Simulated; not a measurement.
# RbAs3Zn4, r2SCAN: a self-consistent calculation at fixed positions

Program: an electronic-structure code (development build), plane waves with its own PAW datasets. The cell is a crystal's, with a point defect. It was generated, and needn't be a real material.

## Input

Lengths are in Å, energies in eV and positions fractional. Keys for the starting density, mixing and convergence are left out.

```yaml
crystal:
  lattice:
    - [4.085301, 0.015785, 0.013557]
    - [0.015785, 4.159207, 0.016087]
    - [0.033653, 0.039934, 10.222961]
  atoms:
    - { symbol: Rb, position: [0.987324, 0.950631, 0.508115] }
    - { symbol: As, position: [0.013093, 0.53043, 0.154823] }
    - { symbol: Zn, position: [0.491921, 0.004384, 0.132496] }
    - { symbol: Zn, position: [0.997986, 0.481756, 0.818538] }
    - { symbol: Zn, position: [0.499372, 0.981702, 0.836739] }
    - { symbol: As, position: [0.487031, 0.492276, 0.273857] }
    - { symbol: As, position: [0.544004, 0.469734, 0.726007] }
    - { symbol: Zn, position: [0.009047, 0.957235, 0.996539] }
kpoints:
  mp_grid: { grid: [5, 4, 2], shift: [0.0, 0.5, 0.5] }
magnetization:
  spin_polarized: false
scf:
  occupations: { method: fermi_dirac }
  lower_state_search: "off"
hamiltonian:
  pseudopotentials: { kind: paw }
  xc: r2scan
basis:
  ecutwfc: 500
```

## Result

- Free energy: -31174.3450 eV per cell, -3896.7931 eV per atom (its zero depends on the PAW datasets)
- Energy extrapolated to zero smearing: -31174.3063 eV per cell
- Valence electrons: 102
- k-points at the start of the run: 20
- Spin: not polarised

Electrons near each atom are the smooth valence density's integral over a sphere (radii in Å: Rb 1.40, As 1.40, Zn 1.40). The spheres may overlap, only waves up to 11 Å⁻¹ are summed, and the values aren't ionic charges.

| Atom | Electrons |
|---|---|
| Rb 1 | 7.47 |
| As 2 | 14.24 |
| Zn 3 | 11.38 |
| Zn 4 | 11.59 |
| Zn 5 | 11.43 |
| As 6 | 14.32 |
| As 7 | 14.56 |
| Zn 8 | 11.52 |

Long-wave Fourier components of the smooth valence density, as its integral over the cell times exp(-iG·r), in electrons:

| h k l | d, Å | Re | Im |
|---|---|---|---|
| 0 0 1 | 10.223 | 25.7 | 0.61 |
| 0 0 2 | 5.111 | -24.9 | -5.39 |
| 0 1 0 | 4.159 | -10.8 | 3.49 |
| 1 0 0 | 4.085 | -6.07 | 0.83 |
| 0 1 1 | 3.863 | 11.8 | 4.92 |
| 0 1 -1 | 3.842 | 5.46 | 0.03 |
| 1 0 1 | 3.802 | 1.45 | -3.24 |
| 1 0 -1 | 3.785 | 12.0 | -1.00 |
| 0 0 3 | 3.408 | -21.4 | -8.40 |
| 0 1 2 | 3.238 | 38.5 | 7.60 |
| 0 1 -2 | 3.214 | 36.2 | 3.60 |
| 1 0 2 | 3.201 | 28.1 | -4.17 |
| 1 0 -2 | 3.181 | 28.1 | 0.57 |
| 1 1 0 | 2.926 | -2.67 | 4.15 |

This state isn't known to be the ground state.
